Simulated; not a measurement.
# SrFe2P2, a composed functional: a self-consistent calculation at fixed positions

Program: an electronic-structure code (development build), plane waves with its own PAW datasets. The cell is a known structure type with other elements put in, at an estimated volume. It was generated, and needn't be a real material.

## Input

Lengths are in Å, energies in eV and positions fractional. Keys for the starting density, mixing and convergence are left out.

```yaml
crystal:
  lattice:
    - [0.0, 3.857388, 0.0]
    - [3.857388, 0.0, 0.0]
    - [1.928694, 1.928694, -6.076789]
  atoms:
    - { symbol: Sr, position: [0.0, 0.0, 0.0] }
    - { symbol: Fe, position: [0.25, 0.75, 0.5] }
    - { symbol: Fe, position: [0.75, 0.25, 0.5] }
    - { symbol: P, position: [0.36, 0.36, 0.28] }
    - { symbol: P, position: [0.64, 0.64, 0.72] }
kpoints:
  mp_grid: { grid: [5, 5, 3], shift: [0.5, 0.5, 0.0] }
magnetization:
  spin_polarized: false
scf:
  occupations: { method: fermi_dirac, width: 0.0539 }
  lower_state_search: "off"
hamiltonian:
  pseudopotentials: { kind: paw }
  xc: { exchange: { b88: 0.54, slater: 0.46 }, correlation: lyp }
basis:
  ecutwfc: 420
```

## Result

- Free energy: -13851.8940 eV per cell, -2770.3788 eV per atom (its zero depends on the PAW datasets)
- Energy extrapolated to zero smearing: -13851.8688 eV per cell
- Valence electrons: 52
- k-points at the start of the run: 24
- Spin: not polarised

Electrons near each atom are the smooth valence density's integral over a sphere (radii in Å: Sr 1.40, Fe 1.40, P 1.39). The spheres may overlap, only waves up to 11 Å⁻¹ are summed, and the values aren't ionic charges.

| Atom | Electrons |
|---|---|
| Sr 1 | 8.04 |
| Fe 2 | 15.92 |
| Fe 3 | 15.92 |
| P 4 | 4.73 |
| P 5 | 4.73 |

Long-wave Fourier components of the smooth valence density, as its integral over the cell times exp(-iG·r), in electrons:

| h k l | d, Å | Re | Im |
|---|---|---|---|
| 0 0 1 | 6.077 | -22.9 | 0.00 |
| 0 1 0 | 3.677 | 2.42 | 0.00 |
| 0 1 1 | 3.677 | 2.42 | 0.00 |
| 1 0 0 | 3.677 | 2.42 | 0.00 |
| 1 0 1 | 3.677 | 2.42 | 0.00 |
| 0 0 2 | 3.038 | 24.2 | 0.00 |
| 0 1 2 | 2.794 | 6.81 | 0.00 |
| 0 1 -1 | 2.794 | 6.81 | 0.00 |
| 1 0 2 | 2.794 | 6.81 | 0.00 |
| 1 0 -1 | 2.794 | 6.81 | 0.00 |
| 1 1 1 | 2.728 | -14.6 | 0.00 |
| 1 -1 0 | 2.728 | -14.6 | 0.00 |
| 1 1 0 | 2.488 | 23.5 | 0.00 |
| 1 1 2 | 2.488 | 23.5 | 0.00 |

This state isn't known to be the ground state.
